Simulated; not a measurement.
# Li9C4, PBE: a self-consistent calculation at fixed positions

Program: an electronic-structure code (development build), plane waves with its own PAW datasets. The cell is a known structure type with other elements put in, then strained and with its atoms displaced. It was generated, and needn't be a real material.

## Input

Lengths are in Å, energies in eV and positions fractional. Keys for the starting density, mixing and convergence are left out.

```yaml
crystal:
  lattice:
    - [-0.007801, 4.083937, 0.067974]
    - [-7.572233, -1.950065, 4.855897]
    - [1.517128, 0.075297, 4.802121]
  atoms:
    - { symbol: Li, position: [0.746497, 0.531055, 0.83712] }
    - { symbol: Li, position: [0.237806, 0.457842, 0.167468] }
    - { symbol: C, position: [0.859515, 0.708364, 0.206032] }
    - { symbol: C, position: [0.164544, 0.305265, 0.794635] }
    - { symbol: Li, position: [0.918822, 0.824253, 0.625638] }
    - { symbol: Li, position: [0.082667, 0.158636, 0.367918] }
    - { symbol: Li, position: [0.541032, 0.096522, 0.665114] }
    - { symbol: Li, position: [0.439593, 0.912787, 0.317587] }
    - { symbol: C, position: [0.615328, 0.228387, 0.064729] }
    - { symbol: C, position: [0.393969, 0.780477, 0.94145] }
    - { symbol: Li, position: [0.675746, 0.376493, 0.471443] }
    - { symbol: Li, position: [0.299764, 0.616684, 0.539513] }
    - { symbol: Li, position: [0.998232, 0.001639, 0.014285] }
kpoints:
  mp_grid: { grid: [5, 2, 4], shift: [0.0, 0.5, 0.5] }
magnetization:
  spin_polarized: false
scf:
  occupations: { method: fermi_dirac }
  lower_state_search: "off"
hamiltonian:
  pseudopotentials: { kind: paw }
  xc: pbe
basis:
  ecutwfc: 420
```

## Result

- Free energy: -2832.2765 eV per cell, -217.8674 eV per atom (its zero depends on the PAW datasets)
- Energy extrapolated to zero smearing: -2832.1971 eV per cell
- Valence electrons: 43
- k-points at the start of the run: 20
- Spin: not polarised

Electrons near each atom are the smooth valence density's integral over a sphere (radii in Å: Li 1.40, C 1.06). The spheres may overlap, only waves up to 11 Å⁻¹ are summed, and the values aren't ionic charges.

| Atom | Electrons |
|---|---|
| Li 1 | 2.54 |
| Li 2 | 2.53 |
| C 3 | 3.12 |
| C 4 | 3.13 |
| Li 5 | 2.66 |
| Li 6 | 2.67 |
| Li 7 | 2.59 |
| Li 8 | 2.63 |
| C 9 | 3.13 |
| C 10 | 3.11 |
| Li 11 | 2.62 |
| Li 12 | 2.60 |
| Li 13 | 2.57 |

Long-wave Fourier components of the smooth valence density, as its integral over the cell times exp(-iG·r), in electrons:

| h k l | d, Å | Re | Im |
|---|---|---|---|
| 0 1 0 | 8.697 | -0.27 | -0.22 |
| 0 0 1 | 4.856 | 2.71 | -0.40 |
| 0 1 1 | 4.815 | 1.72 | -0.86 |
| 0 2 0 | 4.348 | -5.03 | 0.69 |
| 1 0 0 | 3.986 | -0.86 | -0.49 |
| 1 -1 0 | 3.963 | 0.16 | -0.73 |
| 0 1 -1 | 3.832 | -0.78 | 0.86 |
| 0 2 1 | 3.771 | -2.50 | 0.62 |
| 1 1 0 | 3.359 | -0.24 | 0.64 |
| 1 -2 0 | 3.317 | -0.99 | -0.08 |
| 1 0 1 | 3.219 | 0.23 | -0.40 |
| 1 -1 -1 | 3.124 | 0.69 | 0.46 |
| 1 1 1 | 3.019 | 0.47 | -0.83 |
| 1 -1 1 | 3.019 | 0.07 | 0.50 |

This state isn't known to be the ground state.
